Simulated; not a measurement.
# CoBe7S8, r2SCAN +U: a self-consistent calculation at fixed positions

Program: an electronic-structure code (development build), plane waves with its own PAW datasets. The cell is a crystal's, with a point defect. It was generated, and needn't be a real material.

## Input

Lengths are in Å, energies in eV and positions fractional. Keys for the starting density, mixing and convergence are left out.

```yaml
crystal:
  lattice:
    - [0.0, 4.86027376, 4.86027376]
    - [4.86027376, 0.0, 4.86027376]
    - [4.86027376, 4.86027376, 0.0]
  atoms:
    - { symbol: Co, position: [0.0, 0.0, 0.0], spin: 3.0 }
    - { symbol: Be, position: [0.0, 0.0, 0.5] }
    - { symbol: Be, position: [0.0, 0.5, 0.0] }
    - { symbol: Be, position: [0.0, 0.5, 0.5] }
    - { symbol: Be, position: [0.5, 0.0, 0.0] }
    - { symbol: Be, position: [0.5, 0.0, 0.5] }
    - { symbol: Be, position: [0.5, 0.5, 0.0] }
    - { symbol: Be, position: [0.5, 0.5, 0.5] }
    - { symbol: S, position: [0.126323387, 0.126323387, 0.126323387] }
    - { symbol: S, position: [0.126323387, 0.126323387, 0.621029838] }
    - { symbol: S, position: [0.126323387, 0.621029838, 0.126323387] }
    - { symbol: S, position: [0.125, 0.625, 0.625] }
    - { symbol: S, position: [0.621029838, 0.126323387, 0.126323387] }
    - { symbol: S, position: [0.625, 0.125, 0.625] }
    - { symbol: S, position: [0.625, 0.625, 0.125] }
    - { symbol: S, position: [0.625, 0.625, 0.625] }
kpoints:
  mp_grid: { grid: [3, 3, 3], shift: [0.0, 0.0, 0.0] }
magnetization:
  spin_polarized: true
scf:
  occupations: { method: gaussian, width: 0.021 }
hamiltonian:
  pseudopotentials: { kind: paw }
  xc: r2scan
  hubbard:
    projectors: all-electron-ortho-atomic
    sites: [{ species: Co, l: d, u_eff: 3.05 }]
basis:
  ecutwfc: 500
```

## Result

- Free energy: -13047.7693 eV per cell, -815.4856 eV per atom (its zero depends on the PAW datasets)
- Energy extrapolated to zero smearing: -13047.7693 eV per cell
- Valence electrons: 79
- k-points at the start of the run: 4
- Spin: collinear
- Total spin moment of the cell: about 3.0 μB

Electrons near each atom are the smooth valence density's integral over a sphere (radii in Å: Co 1.39, Be 1.31, S 1.32). The spheres may overlap, only waves up to 11 Å⁻¹ are summed, and the values aren't ionic charges. The spin moments are the program's own, from other spheres that don't overlap.

| Atom | Electrons | Spin moment, μB |
|---|---|---|
| Co 1 | 17.21 | 2.28 |
| Be 2 | 2.40 | 0.01 |
| Be 3 | 2.40 | 0.01 |
| Be 4 | 2.40 | 0.01 |
| Be 5 | 2.40 | 0.01 |
| Be 6 | 2.40 | 0.01 |
| Be 7 | 2.40 | 0.01 |
| Be 8 | 2.38 | 0.00 |
| S 9 | 5.73 | 0.05 |
| S 10 | 5.73 | 0.05 |
| S 11 | 5.73 | 0.05 |
| S 12 | 5.61 | 0.00 |
| S 13 | 5.73 | 0.05 |
| S 14 | 5.61 | 0.00 |
| S 15 | 5.61 | 0.00 |
| S 16 | 5.61 | 0.00 |

Eigenvalues of the Hubbard occupation matrices (spin up; spin down):

- Co 1 3d: 0.99 0.99 0.99 0.99 0.99; 0.19 0.19 0.19 0.98 0.98

Long-wave Fourier components of the smooth valence density, as its integral over the cell times exp(-iG·r), in electrons:

| h k l | d, Å | Re | Im |
|---|---|---|---|
| 0 0 1 | 5.612 | 13.8 | -0.19 |
| 0 1 0 | 5.612 | 13.8 | -0.19 |
| 1 0 0 | 5.612 | 13.8 | -0.19 |
| 1 1 1 | 5.612 | 13.8 | 0.19 |
| 0 1 1 | 4.860 | 13.3 | 0.00 |
| 1 0 1 | 4.860 | 13.3 | 0.00 |
| 1 1 0 | 4.860 | 13.3 | 0.00 |
| 0 1 -1 | 3.437 | 12.6 | 0.00 |
| 1 0 -1 | 3.437 | 12.6 | 0.00 |
| 1 1 2 | 3.437 | 12.6 | 0.00 |
| 1 2 1 | 3.437 | 12.6 | 0.00 |
| 1 -1 0 | 3.437 | 12.6 | 0.00 |
| 2 1 1 | 3.437 | 12.6 | 0.00 |
| 0 1 2 | 2.931 | 11.8 | 0.02 |

This state isn't known to be the ground state.
